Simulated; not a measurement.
# Ge2Ag2Ba, PBEsol: a self-consistent calculation at fixed positions

Program: an electronic-structure code (development build), plane waves with its own PAW datasets. The cell matches entry 7209360 of the Crystallography Open Database, at 0.976 times its volume per atom.

## Input

Lengths are in Å, energies in eV and positions fractional. Keys for the starting density, mixing and convergence are left out.

```yaml
crystal:
  lattice:
    - [0.0, 4.542267, 0.0]
    - [4.542267, 0.0, 0.0]
    - [2.271134, 2.271134, -5.300965]
  atoms:
    - { symbol: Ge, position: [0.38, 0.38, 0.24] }
    - { symbol: Ge, position: [0.62, 0.62, 0.76] }
    - { symbol: Ag, position: [0.75, 0.25, 0.5] }
    - { symbol: Ag, position: [0.25, 0.75, 0.5] }
    - { symbol: Ba, position: [0.0, 0.0, 0.0] }
kpoints:
  mp_grid: { grid: [4, 4, 4], shift: [0.0, 0.0, 0.0] }
magnetization:
  spin_polarized: false
scf:
  occupations: { method: fermi_dirac }
  lower_state_search: "off"
hamiltonian:
  pseudopotentials: { kind: paw }
  xc: pbesol
basis:
  ecutwfc: 420
```

## Result

- Free energy: -29416.0722 eV per cell, -5883.2144 eV per atom (its zero depends on the PAW datasets)
- Energy extrapolated to zero smearing: -29416.0457 eV per cell
- Valence electrons: 76
- k-points at the start of the run: 13
- Spin: not polarised

Electrons near each atom are the smooth valence density's integral over a sphere (radii in Å: Ge 1.40, Ag 1.40, Ba 1.40). The spheres may overlap, only waves up to 11 Å⁻¹ are summed, and the values aren't ionic charges.

| Atom | Electrons |
|---|---|
| Ge 1 | 13.00 |
| Ge 2 | 13.00 |
| Ag 3 | 18.16 |
| Ag 4 | 18.16 |
| Ba 5 | 7.38 |

Long-wave Fourier components of the smooth valence density, as its integral over the cell times exp(-iG·r), in electrons:

| h k l | d, Å | Re | Im |
|---|---|---|---|
| 0 0 1 | 5.301 | -24.6 | 0.00 |
| 0 1 1 | 4.175 | -11.0 | 0.00 |
| 1 0 1 | 4.175 | -11.0 | 0.00 |
| 0 1 0 | 4.175 | -11.0 | 0.00 |
| 1 0 0 | 4.175 | -11.0 | 0.00 |
| 1 1 1 | 3.212 | -2.56 | 0.00 |
| 1 -1 0 | 3.212 | -2.56 | 0.00 |
| 0 1 2 | 2.789 | 14.7 | 0.00 |
| 0 1 -1 | 2.789 | 14.7 | 0.00 |
| 1 0 2 | 2.789 | 14.7 | 0.00 |
| 1 0 -1 | 2.789 | 14.7 | 0.00 |
| 1 1 2 | 2.747 | 27.5 | 0.00 |
| 1 1 0 | 2.747 | 27.5 | 0.00 |
| 1 -1 1 | 2.747 | 27.5 | 0.00 |

This state isn't known to be the ground state.
